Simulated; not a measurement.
# BaMg2Li2Si2, a composed functional: a self-consistent calculation at fixed positions

Program: an electronic-structure code (development build), plane waves with its own PAW datasets. The cell is disordered. It was generated, and needn't be a real material.

## Input

Lengths are in Å, energies in eV and positions fractional. Keys for the starting density, mixing and convergence are left out.

```yaml
crystal:
  lattice:
    - [5.717838, -0.438489, -0.778646]
    - [-0.937597, 6.278855, 0.088794]
    - [0.834528, 0.404475, 4.954305]
  atoms:
    - { symbol: Ba, position: [0.296631, 0.144268, 0.022487] }
    - { symbol: Mg, position: [0.591091, 0.450899, 0.48297] }
    - { symbol: Mg, position: [0.341808, 0.795922, 0.551771] }
    - { symbol: Li, position: [0.025892, 0.52902, 0.184971] }
    - { symbol: Li, position: [0.784196, 0.064674, 0.727966] }
    - { symbol: Si, position: [0.643158, 0.622574, 0.962409] }
    - { symbol: Si, position: [0.761916, 0.93829, 0.244095] }
kpoints:
  mp_grid: { grid: [3, 3, 4], shift: [0.5, 0.0, 0.5] }
magnetization:
  spin_polarized: false
scf:
  occupations: { method: fermi_dirac }
  lower_state_search: "off"
hamiltonian:
  pseudopotentials: { kind: paw }
  xc: { exchange: pbe, correlation: pbe }
basis:
  ecutwfc: 420
```

## Result

- Free energy: -11477.2660 eV per cell, -1639.6094 eV per atom (its zero depends on the PAW datasets)
- Energy extrapolated to zero smearing: -11477.2196 eV per cell
- Valence electrons: 44
- k-points at the start of the run: 18
- Spin: not polarised

Electrons near each atom are the smooth valence density's integral over a sphere (radii in Å: Ba 1.40, Mg 1.40, Li 1.40, Si 1.40). The spheres may overlap, only waves up to 11 Å⁻¹ are summed, and the values aren't ionic charges.

| Atom | Electrons |
|---|---|
| Ba 1 | 7.42 |
| Mg 2 | 8.91 |
| Mg 3 | 8.85 |
| Li 4 | 2.48 |
| Li 5 | 2.64 |
| Si 6 | 3.11 |
| Si 7 | 3.10 |

Long-wave Fourier components of the smooth valence density, as its integral over the cell times exp(-iG·r), in electrons:

| h k l | d, Å | Re | Im |
|---|---|---|---|
| 0 1 0 | 6.172 | -0.90 | 2.72 |
| 1 0 0 | 5.637 | -12.9 | -2.16 |
| 0 0 1 | 5.024 | -6.97 | -0.97 |
| 1 -1 0 | 4.725 | 1.68 | -5.00 |
| 0 1 1 | 4.050 | 4.42 | -4.60 |
| 1 0 1 | 3.831 | 9.81 | -3.83 |
| 1 1 0 | 3.762 | 6.62 | -7.23 |
| 0 1 -1 | 3.759 | 7.55 | -9.73 |
| 1 0 -1 | 3.675 | 7.74 | 0.85 |
| 1 -1 -1 | 3.483 | 7.66 | 1.90 |
| 1 -1 1 | 3.402 | 2.81 | -2.22 |
| 1 1 1 | 3.125 | -13.7 | 8.75 |
| 0 2 0 | 3.086 | 2.95 | 2.21 |
| 1 -2 0 | 3.007 | 1.49 | 15.4 |

This state isn't known to be the ground state.
